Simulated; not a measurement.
# O5Li5Bi, PBE: a self-consistent calculation at fixed positions

Program: an electronic-structure code (development build), plane waves with its own PAW datasets. The cell is strained, with displaced atoms. It was generated, and needn't be a real material.

## Input

Lengths are in Å, energies in eV and positions fractional. Keys for the starting density, mixing and convergence are left out.

```yaml
crystal:
  lattice:
    - [-0.000881, 4.145952, -0.017102]
    - [4.986294, -2.074034, 0.021198]
    - [1.969456, 0.02267, -5.659348]
  atoms:
    - { symbol: O, position: [0.53518, 0.013254, 0.934235] }
    - { symbol: O, position: [0.847232, 0.660613, 0.330971] }
    - { symbol: Li, position: [0.269908, 0.5592, 0.346883] }
    - { symbol: Bi, position: [0.971029, 0.040666, 0.988903] }
    - { symbol: Li, position: [0.72168, 0.425001, 0.695177] }
    - { symbol: O, position: [0.100223, 0.285244, 0.665202] }
    - { symbol: Li, position: [0.025042, 0.001967, 0.429307] }
    - { symbol: Li, position: [0.710279, 0.348427, 0.172215] }
    - { symbol: O, position: [0.871919, 0.70891, 0.829874] }
    - { symbol: O, position: [0.108066, 0.262004, 0.171165] }
    - { symbol: Li, position: [0.291345, 0.568596, 0.921418] }
kpoints:
  mp_grid: { grid: [5, 4, 3], shift: [0.0, 0.0, 0.0] }
magnetization:
  spin_polarized: false
scf:
  occupations: { method: fermi_dirac }
  lower_state_search: "off"
hamiltonian:
  pseudopotentials: { kind: paw }
  xc: pbe
basis:
  ecutwfc: 420
```

## Result

- Free energy: -16257.9469 eV per cell, -1477.9952 eV per atom (its zero depends on the PAW datasets)
- Energy extrapolated to zero smearing: -16257.9468 eV per cell
- Valence electrons: 60
- k-points at the start of the run: 31
- Spin: not polarised

Electrons near each atom are the smooth valence density's integral over a sphere (radii in Å: O 0.95, Li 1.40, Bi 1.40). The spheres may overlap, only waves up to 11 Å⁻¹ are summed, and the values aren't ionic charges.

| Atom | Electrons |
|---|---|
| O 1 | 5.85 |
| O 2 | 5.62 |
| Li 3 | 3.26 |
| Bi 4 | 14.11 |
| Li 5 | 3.63 |
| O 6 | 5.75 |
| Li 7 | 3.96 |
| Li 8 | 3.32 |
| O 9 | 5.63 |
| O 10 | 5.98 |
| Li 11 | 3.70 |

Long-wave Fourier components of the smooth valence density, as the integral over the cell of the density times exp(-iG·r), in electrons:

| h k l | d, Å | Re | Im |
|---|---|---|---|
| 0 0 1 | 5.664 | 15.7 | 1.43 |
| 0 1 0 | 4.713 | 4.63 | -5.08 |
| 0 1 1 | 4.396 | 12.9 | -0.17 |
| 1 -1 0 | 3.799 | 12.6 | 4.66 |
| 1 0 0 | 3.791 | 19.6 | 4.24 |
| 1 0 1 | 3.374 | 0.65 | 0.64 |
| 1 -1 -1 | 3.353 | 1.89 | 6.52 |
| 0 1 -1 | 3.152 | 11.8 | -4.34 |
| 1 -1 1 | 2.989 | 1.19 | 2.79 |
| 1 0 -1 | 2.966 | 2.70 | 3.59 |
| 0 1 2 | 2.877 | -1.57 | 2.47 |
| 0 0 2 | 2.832 | 0.08 | 5.93 |
| 1 1 1 | 2.550 | 1.59 | -0.09 |
| 1 -2 -1 | 2.547 | 0.31 | 6.32 |

This state isn't known to be the ground state.
